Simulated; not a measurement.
# NTlCa3, a composed functional: a self-consistent calculation at fixed positions

Program: an electronic-structure code (development build), plane waves with its own PAW datasets. The cell is a known structure type with other elements put in, at an estimated volume. It was generated, and needn't be a real material.

## Input

Lengths are in Å, energies in eV and positions fractional. Keys for the starting density, mixing and convergence are left out.

```yaml
crystal:
  lattice:
    - [4.900541, 0.0, 0.0]
    - [0.0, 4.900541, 0.0]
    - [0.0, 0.0, 4.900541]
  atoms:
    - { symbol: "N", position: [0.5, 0.5, 0.5] }
    - { symbol: Tl, position: [0.0, 0.0, 0.0] }
    - { symbol: Ca, position: [0.0, 0.5, 0.5] }
    - { symbol: Ca, position: [0.5, 0.0, 0.5] }
    - { symbol: Ca, position: [0.5, 0.5, 0.0] }
kpoints:
  mp_grid: { grid: [4, 4, 4], shift: [0.0, 0.0, 0.0] }
magnetization:
  spin_polarized: false
scf:
  occupations: { method: fermi_dirac }
  lower_state_search: "off"
hamiltonian:
  pseudopotentials: { kind: paw }
  xc: { exchange: { b88: 0.42, slater: 0.58 }, correlation: pbesol }
basis:
  ecutwfc: 420
```

## Result

- Free energy: -16982.4948 eV per cell, -3396.4990 eV per atom (its zero depends on the PAW datasets)
- Energy extrapolated to zero smearing: -16982.4332 eV per cell
- Valence electrons: 48
- k-points at the start of the run: 10
- Spin: not polarised

Electrons near each atom are the smooth valence density's integral over a sphere (radii in Å: N 1.02, Tl 1.40, Ca 1.40). The spheres may overlap, only waves up to 11 Å⁻¹ are summed, and the values aren't ionic charges.

| Atom | Electrons |
|---|---|
| N 1 | 4.69 |
| Tl 2 | 11.35 |
| Ca 3 | 8.53 |
| Ca 4 | 8.53 |
| Ca 5 | 8.53 |

Long-wave Fourier components of the smooth valence density, as its integral over the cell times exp(-iG·r), in electrons:

| h k l | d, Å | Re | Im |
|---|---|---|---|
| 0 0 1 | 4.901 | -2.16 | 0.00 |
| 0 1 0 | 4.901 | -2.16 | 0.00 |
| 1 0 0 | 4.901 | -2.16 | 0.00 |
| 0 1 1 | 3.465 | 5.65 | 0.00 |
| 0 1 -1 | 3.465 | 5.65 | 0.00 |
| 1 0 1 | 3.465 | 5.65 | 0.00 |
| 1 0 -1 | 3.465 | 5.65 | 0.00 |
| 1 1 0 | 3.465 | 5.65 | 0.00 |
| 1 -1 0 | 3.465 | 5.65 | 0.00 |
| 1 1 1 | 2.829 | 19.1 | 0.00 |
| 1 1 -1 | 2.829 | 19.1 | 0.00 |
| 1 -1 1 | 2.829 | 19.1 | 0.00 |
| 1 -1 -1 | 2.829 | 19.1 | 0.00 |
| 0 0 2 | 2.450 | 22.1 | 0.00 |

This state isn't known to be the ground state.
